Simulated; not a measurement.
# ReN2F6, PBE: a self-consistent calculation at fixed positions

Program: an electronic-structure code (development build), plane waves with its own PAW datasets. The cell is disordered. It was generated, and needn't be a real material.

## Input

Lengths are in Å, energies in eV and positions fractional. Keys for the starting density, mixing and convergence are left out.

```yaml
crystal:
  lattice:
    - [5.431618, 0.981589, 0.415155]
    - [-0.586558, 5.176824, -0.637202]
    - [-0.580241, 0.281641, 5.702444]
  atoms:
    - { symbol: Re, position: [0.096542, 0.014713, 0.935169] }
    - { symbol: "N", position: [0.577271, 0.333304, 0.030778] }
    - { symbol: "N", position: [0.568617, 0.679182, 0.385917] }
    - { symbol: F, position: [0.933914, 0.539073, 0.177697] }
    - { symbol: F, position: [0.595874, 0.719306, 0.812949] }
    - { symbol: F, position: [0.806217, 0.186594, 0.399653] }
    - { symbol: F, position: [0.99085, 0.493334, 0.642384] }
    - { symbol: F, position: [0.143333, 0.803462, 0.426837] }
    - { symbol: F, position: [0.391869, 0.147358, 0.442041] }
kpoints:
  mp_grid: { grid: [3, 4, 3], shift: [0.0, 0.5, 0.0] }
magnetization:
  spin_polarized: false
scf:
  occupations: { method: fermi_dirac }
  lower_state_search: "off"
hamiltonian:
  pseudopotentials: { kind: paw }
  xc: pbe
basis:
  ecutwfc: 420
```

## Result

- Free energy: -16449.9804 eV per cell, -1827.7756 eV per atom (its zero depends on the PAW datasets)
- Energy extrapolated to zero smearing: -16449.6007 eV per cell
- Valence electrons: 67
- k-points at the start of the run: 18
- Spin: not polarised

Electrons near each atom are the smooth valence density's integral over a sphere (radii in Å: Re 1.40, N 1.02, F 0.96). The spheres may overlap, only waves up to 11 Å⁻¹ are summed, and the values aren't ionic charges.

| Atom | Electrons |
|---|---|
| Re 1 | 12.46 |
| N 2 | 3.90 |
| N 3 | 3.81 |
| F 4 | 6.40 |
| F 5 | 6.41 |
| F 6 | 6.37 |
| F 7 | 6.39 |
| F 8 | 6.38 |
| F 9 | 6.38 |

Long-wave Fourier components of the smooth valence density, as its integral over the cell times exp(-iG·r), in electrons:

| h k l | d, Å | Re | Im |
|---|---|---|---|
| 0 0 1 | 5.728 | -4.05 | -2.69 |
| 1 0 0 | 5.526 | 10.4 | 0.66 |
| 0 1 0 | 5.231 | 2.10 | 1.59 |
| 1 0 -1 | 4.002 | 0.70 | 0.76 |
| 0 1 -1 | 3.984 | 6.74 | -0.68 |
| 1 0 1 | 3.952 | 5.06 | 0.71 |
| 1 1 0 | 3.908 | 2.13 | -11.4 |
| 0 1 1 | 3.752 | -2.50 | 1.72 |
| 1 -1 0 | 3.698 | -2.48 | -12.4 |
| 1 1 -1 | 3.312 | -1.45 | -3.13 |
| 1 -1 1 | 3.156 | 7.81 | 5.96 |
| 1 1 1 | 3.150 | 10.7 | -9.21 |
| 1 -1 -1 | 3.060 | 19.4 | -9.95 |
| 0 0 2 | 2.864 | 9.02 | 14.4 |

This state isn't known to be the ground state.
